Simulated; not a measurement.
# Pb2Pd2O4, a composed functional: a self-consistent calculation at fixed positions

Program: an electronic-structure code (development build), plane waves with its own PAW datasets. The cell matches entry 2002191 of the Crystallography Open Database, at 0.972 times its volume per atom.

## Input

Lengths are in Å, energies in eV and positions fractional. Keys for the starting density, mixing and convergence are left out.

```yaml
crystal:
  lattice:
    - [0.0, 0.0, 4.615736]
    - [4.685071, -2.705554, 2.307868]
    - [4.685071, 2.705554, -2.307868]
  atoms:
    - { symbol: Pb, position: [0.0247, 0.75, 0.25] }
    - { symbol: Pb, position: [0.9753, 0.25, 0.75] }
    - { symbol: Pd, position: [0.5, 0.0, 0.5] }
    - { symbol: Pd, position: [0.5, 0.5, 0.0] }
    - { symbol: O, position: [0.0, 0.354, 0.354] }
    - { symbol: O, position: [0.5, 0.146, 0.146] }
    - { symbol: O, position: [0.0, 0.646, 0.646] }
    - { symbol: O, position: [0.5, 0.854, 0.854] }
kpoints:
  mp_grid: { grid: [5, 4, 4], shift: [0.0, 0.5, 0.5] }
magnetization:
  spin_polarized: false
scf:
  occupations: { method: gaussian, width: 0.0137 }
  lower_state_search: "off"
hamiltonian:
  pseudopotentials: { kind: paw }
  xc: { exchange: b88, correlation: lda }
basis:
  ecutwfc: 420
```

## Result

- Free energy: -40480.9391 eV per cell, -5060.1174 eV per atom (its zero depends on the PAW datasets)
- Energy extrapolated to zero smearing: -40480.9391 eV per cell
- Valence electrons: 88
- k-points at the start of the run: 26
- Spin: not polarised

Electrons near each atom are the smooth valence density's integral over a sphere (radii in Å: Pb 1.40, Pd 1.40, O 0.95). The spheres may overlap, only waves up to 11 Å⁻¹ are summed, and the values aren't ionic charges.

| Atom | Electrons |
|---|---|
| Pb 1 | 12.06 |
| Pb 2 | 12.06 |
| Pd 3 | 17.59 |
| Pd 4 | 17.59 |
| O 5 | 5.71 |
| O 6 | 5.71 |
| O 7 | 5.71 |
| O 8 | 5.71 |

Long-wave Fourier components of the smooth valence density, as the integral over the cell of the density times exp(-iG·r), in electrons:

| h k l | d, Å | Re | Im |
|---|---|---|---|
| 0 1 1 | 4.685 | -14.4 | 0.00 |
| 1 0 -1 | 4.141 | -9.41 | 0.00 |
| 1 1 0 | 4.141 | -9.41 | 0.00 |
| 1 0 0 | 3.512 | -8.78 | 0.00 |
| 1 1 -1 | 3.512 | 8.78 | 0.00 |
| 1 0 -2 | 2.810 | -35.8 | 0.00 |
| 1 1 1 | 2.810 | 35.8 | 0.00 |
| 1 2 0 | 2.810 | -35.8 | 0.00 |
| 1 -1 -1 | 2.810 | 35.8 | 0.00 |
| 0 1 -1 | 2.706 | -18.1 | 0.00 |
| 1 2 1 | 2.587 | 16.7 | 0.00 |
| 1 -1 -2 | 2.587 | 16.7 | 0.00 |
| 0 0 2 | 2.343 | 3.52 | 0.00 |
| 0 2 0 | 2.343 | 3.52 | 0.00 |

This state isn't known to be the ground state.
